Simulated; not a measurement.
# AgYb, a composed functional: a self-consistent calculation at fixed positions

Program: an electronic-structure code (development build), plane waves with its own PAW datasets. The cell is a known structure type with other elements put in, at an estimated volume. It was generated, and needn't be a real material.

## Input

Lengths are in Å, energies in eV and positions fractional. Keys for the starting density, mixing and convergence are left out.

```yaml
crystal:
  lattice:
    - [3.536374, 0.0, 0.0]
    - [0.0, 3.536374, 0.0]
    - [0.0, 0.0, 3.536374]
  atoms:
    - { symbol: Ag, position: [0.0, 0.0, 0.0] }
    - { symbol: Yb, position: [0.5, 0.5, 0.5], spin: 1.0 }
kpoints:
  mp_grid: { grid: [3, 3, 3], shift: [0, 0, 0] }
magnetization:
  spin_polarized: true
scf:
  occupations: { method: fermi_dirac }
hamiltonian:
  pseudopotentials: { kind: paw }
  xc: { exchange: pbe, correlation: pbe, exx: { coeff: 0.15 } }
basis:
  ecutwfc: 420
```

## Result

The hybrid ran on the mesh above. Its free energy and density were then corrected to a 5×5×5 mesh, by adding the change that a PBE run showed between the two meshes.

- Free energy: -21385.4571 eV per cell, -10692.7285 eV per atom (its zero depends on the PAW datasets)
- Valence electrons: 43
- k-points at the start of the run: 4
- Spin: collinear
- Total spin moment of the cell: about 0.5 μB

Electrons near each atom are the smooth valence density's integral over a sphere (radii in Å: Ag 1.40, Yb 1.40). The spheres may overlap, only waves up to 11 Å⁻¹ are summed, and the values aren't ionic charges. The spin moments are the program's own, from other spheres that don't overlap.

| Atom | Electrons | Spin moment, μB |
|---|---|---|
| Ag 1 | 18.19 | 0.12 |
| Yb 2 | 22.17 | 0.14 |

Long-wave Fourier components of the smooth valence density, as its integral over the cell times exp(-iG·r), in electrons:

| h k l | d, Å | Re | Im |
|---|---|---|---|
| 0 0 1 | 3.536 | -3.93 | 0.00 |
| 0 1 0 | 3.536 | -3.93 | 0.00 |
| 1 0 0 | 3.536 | -3.93 | 0.00 |
| 0 1 1 | 2.501 | 25.4 | 0.00 |
| 0 1 -1 | 2.501 | 25.4 | 0.00 |
| 1 0 1 | 2.501 | 25.4 | 0.00 |
| 1 0 -1 | 2.501 | 25.4 | 0.00 |
| 1 1 0 | 2.501 | 25.4 | 0.00 |
| 1 -1 0 | 2.501 | 25.4 | 0.00 |
| 1 1 1 | 2.042 | -3.78 | 0.00 |
| 1 1 -1 | 2.042 | -3.78 | 0.00 |
| 1 -1 1 | 2.042 | -3.78 | 0.00 |
| 1 -1 -1 | 2.042 | -3.78 | 0.00 |
| 0 0 2 | 1.768 | 17.2 | 0.00 |

This state isn't known to be the ground state.
